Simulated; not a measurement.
# Y2Rh6B2, PBE: a self-consistent calculation at fixed positions

Program: an electronic-structure code (development build), plane waves with its own PAW datasets. The cell is strained, with displaced atoms. It was generated, and needn't be a real material.

## Input

Lengths are in Å, energies in eV and positions fractional. Keys for the starting density, mixing and convergence are left out.

```yaml
crystal:
  lattice:
    - [4.20014, 0.137088, -4.220386]
    - [0.059726, 4.194809, -0.077362]
    - [4.108247, -0.017636, 4.128494]
  atoms:
    - { symbol: "Y", position: [0.01552, 0.984482, 0.999523] }
    - { symbol: "Y", position: [0.500737, 0.99072, 0.466459] }
    - { symbol: Rh, position: [0.226822, 0.511019, 0.699163] }
    - { symbol: Rh, position: [0.761203, 0.496282, 0.290255] }
    - { symbol: Rh, position: [0.012954, 0.955868, 0.501197] }
    - { symbol: Rh, position: [0.484803, 0.045872, 0.007987] }
    - { symbol: Rh, position: [0.215137, 0.524478, 0.233115] }
    - { symbol: Rh, position: [0.799067, 0.507369, 0.756562] }
    - { symbol: B, position: [0.005138, 0.477755, 0.501378] }
    - { symbol: B, position: [0.499577, 0.507031, 0.026335] }
kpoints:
  mp_grid: { grid: [3, 4, 3], shift: [0.5, 0.0, 0.0] }
magnetization:
  spin_polarized: false
scf:
  occupations: { method: fermi_dirac }
  lower_state_search: "off"
hamiltonian:
  pseudopotentials: { kind: paw }
  xc: pbe
basis:
  ecutwfc: 420
```

## Result

- Free energy: -46430.7134 eV per cell, -4643.0713 eV per atom (its zero depends on the PAW datasets)
- Energy extrapolated to zero smearing: -46430.6101 eV per cell
- Valence electrons: 130
- k-points at the start of the run: 19
- Spin: not polarised

Electrons near each atom are the smooth valence density's integral over a sphere (radii in Å: Y 1.40, Rh 1.40, B 1.15). The spheres may overlap, only waves up to 11 Å⁻¹ are summed, and the values aren't ionic charges.

| Atom | Electrons |
|---|---|
| Y 1 | 9.13 |
| Y 2 | 9.04 |
| Rh 3 | 16.80 |
| Rh 4 | 16.67 |
| Rh 5 | 16.68 |
| Rh 6 | 16.50 |
| Rh 7 | 16.70 |
| Rh 8 | 16.54 |
| B 9 | 4.52 |
| B 10 | 3.12 |

Long-wave Fourier components of the smooth valence density, as its integral over the cell times exp(-iG·r), in electrons:

| h k l | d, Å | Re | Im |
|---|---|---|---|
| 1 0 0 | 5.949 | 11.1 | -3.78 |
| 0 0 1 | 5.824 | -6.08 | -3.03 |
| 0 1 0 | 4.191 | -17.0 | 4.05 |
| 1 0 -1 | 4.172 | -16.2 | -5.67 |
| 1 0 1 | 4.152 | -16.7 | 3.83 |
| 1 1 0 | 3.503 | -6.51 | 4.77 |
| 0 1 -1 | 3.412 | 5.02 | -4.63 |
| 0 1 1 | 3.393 | 5.22 | -7.46 |
| 1 -1 0 | 3.354 | -10.9 | -9.61 |
| 1 1 -1 | 3.012 | -7.99 | 2.27 |
| 1 1 1 | 2.992 | -7.58 | -1.43 |
| 2 0 0 | 2.975 | -5.11 | -0.78 |
| 0 0 2 | 2.912 | -5.10 | -2.11 |
| 1 -1 1 | 2.909 | -6.65 | -0.42 |

This state isn't known to be the ground state.
